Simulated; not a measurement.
# O6Ba2Zr2, r2SCAN: a self-consistent calculation at fixed positions

Program: an electronic-structure code (development build), plane waves with its own PAW datasets. The cell is strained, with displaced atoms. It was generated, and needn't be a real material.

## Input

Lengths are in Å, energies in eV and positions fractional. Keys for the starting density, mixing and convergence are left out.

```yaml
crystal:
  lattice:
    - [8.258828, -0.007736, 0.008669]
    - [-0.003868, 4.153109, 0.012443]
    - [0.004335, 0.012443, 4.125115]
  atoms:
    - { symbol: O, position: [0.998129, 0.490684, 0.494744] }
    - { symbol: O, position: [0.50523, 0.487122, 0.459603] }
    - { symbol: O, position: [0.250393, 0.996323, 0.469842] }
    - { symbol: O, position: [0.740677, 0.009399, 0.479335] }
    - { symbol: O, position: [0.259899, 0.479002, 0.994815] }
    - { symbol: O, position: [0.752026, 0.524397, 0.989438] }
    - { symbol: Ba, position: [0.997267, 0.973934, 0.019514] }
    - { symbol: Ba, position: [0.492897, 0.99739, 0.986218] }
    - { symbol: Zr, position: [0.254447, 0.494003, 0.507545] }
    - { symbol: Zr, position: [0.751153, 0.527927, 0.484106] }
kpoints:
  mp_grid: { grid: [2, 4, 4], shift: [0.5, 0.5, 0.5] }
magnetization:
  spin_polarized: false
scf:
  occupations: { method: fermi_dirac, width: 0.023 }
  lower_state_search: "off"
hamiltonian:
  pseudopotentials: { kind: paw }
  xc: r2scan
basis:
  ecutwfc: 500
```

## Result

- Free energy: -23750.3382 eV per cell, -2375.0338 eV per atom (its zero depends on the PAW datasets)
- Energy extrapolated to zero smearing: -23750.3382 eV per cell
- Valence electrons: 80
- k-points at the start of the run: 16
- Spin: not polarised

Electrons near each atom are the smooth valence density's integral over a sphere (radii in Å: O 0.95, Ba 1.40, Zr 1.40). The spheres may overlap, only waves up to 11 Å⁻¹ are summed, and the values aren't ionic charges.

| Atom | Electrons |
|---|---|
| O 1 | 5.79 |
| O 2 | 5.80 |
| O 3 | 5.79 |
| O 4 | 5.79 |
| O 5 | 5.80 |
| O 6 | 5.80 |
| Ba 7 | 7.39 |
| Ba 8 | 7.39 |
| Zr 9 | 10.52 |
| Zr 10 | 10.65 |

Long-wave Fourier components of the smooth valence density, as its integral over the cell times exp(-iG·r), in electrons:

| h k l | d, Å | Re | Im |
|---|---|---|---|
| 1 0 0 | 8.259 | -0.88 | 0.07 |
| 0 1 0 | 4.153 | -15.2 | 1.24 |
| 2 0 0 | 4.129 | -15.4 | 1.20 |
| 0 0 1 | 4.125 | -15.1 | -3.29 |
| 1 -1 0 | 3.713 | 2.58 | -1.18 |
| 1 1 0 | 3.708 | -2.56 | 0.62 |
| 1 0 1 | 3.693 | 0.68 | -0.23 |
| 1 0 -1 | 3.687 | -0.64 | -0.53 |
| 0 1 1 | 2.936 | 8.84 | 0.25 |
| 2 -1 0 | 2.931 | 8.73 | -0.21 |
| 2 1 0 | 2.925 | 8.66 | -1.77 |
| 2 0 1 | 2.921 | 8.64 | 1.24 |
| 0 1 -1 | 2.918 | 8.67 | 1.09 |
| 2 0 -1 | 2.915 | 8.96 | 1.47 |

This state isn't known to be the ground state.
